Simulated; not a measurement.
# PrO6C3H3, PBE: a self-consistent calculation at fixed positions

Program: an electronic-structure code (development build), plane waves with its own PAW datasets. The cell is strained, with displaced atoms. It was generated, and needn't be a real material.

## Input

Lengths are in Å, energies in eV and positions fractional. Keys for the starting density, mixing and convergence are left out.

```yaml
crystal:
  lattice:
    - [5.209313, 3.1895, 1.502647]
    - [-5.085445, 3.068597, 1.291299]
    - [-0.04277, -6.240791, 1.357937]
  atoms:
    - { symbol: Pr, position: [0.483969, 0.488681, 0.485981] }
    - { symbol: O, position: [0.361172, 0.362982, 0.769835] }
    - { symbol: O, position: [0.771481, 0.373877, 0.376384] }
    - { symbol: O, position: [0.355197, 0.75306, 0.354036] }
    - { symbol: O, position: [0.062996, 0.066777, 0.811749] }
    - { symbol: O, position: [0.805099, 0.064149, 0.064123] }
    - { symbol: O, position: [0.075895, 0.812609, 0.064956] }
    - { symbol: C, position: [0.094798, 0.096785, 0.639403] }
    - { symbol: C, position: [0.635778, 0.102553, 0.098939] }
    - { symbol: C, position: [0.082411, 0.621693, 0.082082] }
    - { symbol: H, position: [0.863973, 0.866302, 0.347954] }
    - { symbol: H, position: [0.354688, 0.874812, 0.873518] }
    - { symbol: H, position: [0.866078, 0.35155, 0.871128] }
kpoints:
  mp_grid: { grid: [5, 5, 5], shift: [0.0, 0.0, 0.5] }
magnetization:
  spin_polarized: false
scf:
  occupations: { method: fermi_dirac }
  lower_state_search: "off"
hamiltonian:
  pseudopotentials: { kind: paw }
  xc: pbe
basis:
  ecutwfc: 420
```

## Result

- Free energy: -11142.2117 eV per cell, -857.0932 eV per atom (its zero depends on the PAW datasets)
- Energy extrapolated to zero smearing: -11141.9477 eV per cell
- Valence electrons: 64
- k-points at the start of the run: 63
- Spin: not polarised

Electrons near each atom are the smooth valence density's integral over a sphere (radii in Å: Pr 1.40, O 0.95, C 1.06, H 0.66). The spheres may overlap, only waves up to 11 Å⁻¹ are summed, and the values aren't ionic charges.

| Atom | Electrons |
|---|---|
| Pr 1 | 10.29 |
| O 2 | 5.95 |
| O 3 | 5.98 |
| O 4 | 5.95 |
| O 5 | 5.95 |
| O 6 | 5.97 |
| O 7 | 6.03 |
| C 8 | 5.51 |
| C 9 | 5.63 |
| C 10 | 5.74 |
| H 11 | 0.87 |
| H 12 | 0.90 |
| H 13 | 0.99 |

Long-wave Fourier components of the smooth valence density, as its integral over the cell times exp(-iG·r), in electrons:

| h k l | d, Å | Re | Im |
|---|---|---|---|
| 1 0 -1 | 5.393 | 7.36 | -0.85 |
| 0 1 -1 | 5.285 | 7.35 | -0.46 |
| 1 -1 0 | 5.143 | 6.91 | 0.40 |
| 1 0 0 | 3.833 | 1.05 | -3.34 |
| 0 0 1 | 3.783 | 1.11 | -2.79 |
| 0 1 0 | 3.719 | 0.10 | -2.95 |
| 1 1 -2 | 3.123 | -7.25 | 1.33 |
| 1 1 -1 | 3.118 | -5.57 | 16.4 |
| 1 -1 1 | 3.088 | -5.54 | 16.2 |
| 2 -1 -1 | 3.035 | -8.55 | -1.42 |
| 1 -1 -1 | 3.009 | -5.51 | -15.8 |
| 1 -2 1 | 2.977 | -8.32 | 1.67 |
| 2 0 -1 | 2.721 | -2.29 | -12.4 |
| 2 0 -2 | 2.696 | 14.5 | -0.46 |

This state isn't known to be the ground state.
